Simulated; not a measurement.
# RhFe, a composed functional: a self-consistent calculation at fixed positions

Program: an electronic-structure code (development build), plane waves with its own PAW datasets. The cell is a known structure type with other elements put in, at an estimated volume. It was generated, and needn't be a real material.

## Input

Lengths are in Å, energies in eV and positions fractional. Keys for the starting density, mixing and convergence are left out.

```yaml
crystal:
  lattice:
    - [2.920044, 0.0, 0.0]
    - [0.0, 2.920044, 0.0]
    - [0.0, 0.0, 2.920044]
  atoms:
    - { symbol: Rh, position: [0.0, 0.0, 0.0], spin: 1.0 }
    - { symbol: Fe, position: [0.5, 0.5, 0.5], spin: -4.0 }
kpoints:
  mp_grid: { grid: [6, 6, 6], shift: [0, 0, 0] }
magnetization:
  spin_polarized: true
scf:
  occupations: { method: fermi_dirac, width: 0.0149 }
hamiltonian:
  pseudopotentials: { kind: paw }
  xc: { preset: r2scan0, exx: 0.214 }
basis:
  ecutwfc: 500
```

## Result

- Free energy: -10898.8805 eV per cell, -5449.4402 eV per atom (its zero depends on the PAW datasets)
- Energy extrapolated to zero smearing: -10898.8805 eV per cell
- Valence electrons: 33
- k-points at the start of the run: 20
- Spin: collinear
- Total spin moment of the cell: about -4.5 μB

Electrons near each atom are the smooth valence density's integral over a sphere (radii in Å: Rh 1.40, Fe 1.40). The spheres may overlap, only waves up to 11 Å⁻¹ are summed, and the values aren't ionic charges. The spin moments are the program's own, from other spheres that don't overlap.

| Atom | Electrons | Spin moment, μB |
|---|---|---|
| Rh 1 | 16.70 | -1.08 |
| Fe 2 | 15.88 | -3.62 |

Long-wave Fourier components of the smooth valence density, as its integral over the cell times exp(-iG·r), in electrons:

| h k l | d, Å | Re | Im |
|---|---|---|---|
| 0 0 1 | 2.920 | -0.68 | 0.00 |
| 0 1 0 | 2.920 | -0.68 | 0.00 |
| 1 0 0 | 2.920 | -0.66 | 0.00 |
| 0 1 1 | 2.065 | 15.5 | 0.00 |
| 0 1 -1 | 2.065 | 15.6 | 0.00 |
| 1 0 1 | 2.065 | 15.5 | 0.00 |
| 1 0 -1 | 2.065 | 15.5 | 0.00 |
| 1 1 0 | 2.065 | 15.5 | 0.00 |
| 1 -1 0 | 2.065 | 15.5 | 0.00 |
| 1 1 1 | 1.686 | -2.05 | 0.00 |
| 1 1 -1 | 1.686 | -2.08 | 0.00 |
| 1 -1 1 | 1.686 | -2.09 | 0.00 |
| 1 -1 -1 | 1.686 | -2.05 | 0.00 |
| 0 0 2 | 1.460 | 9.19 | 0.00 |

This state isn't known to be the ground state.
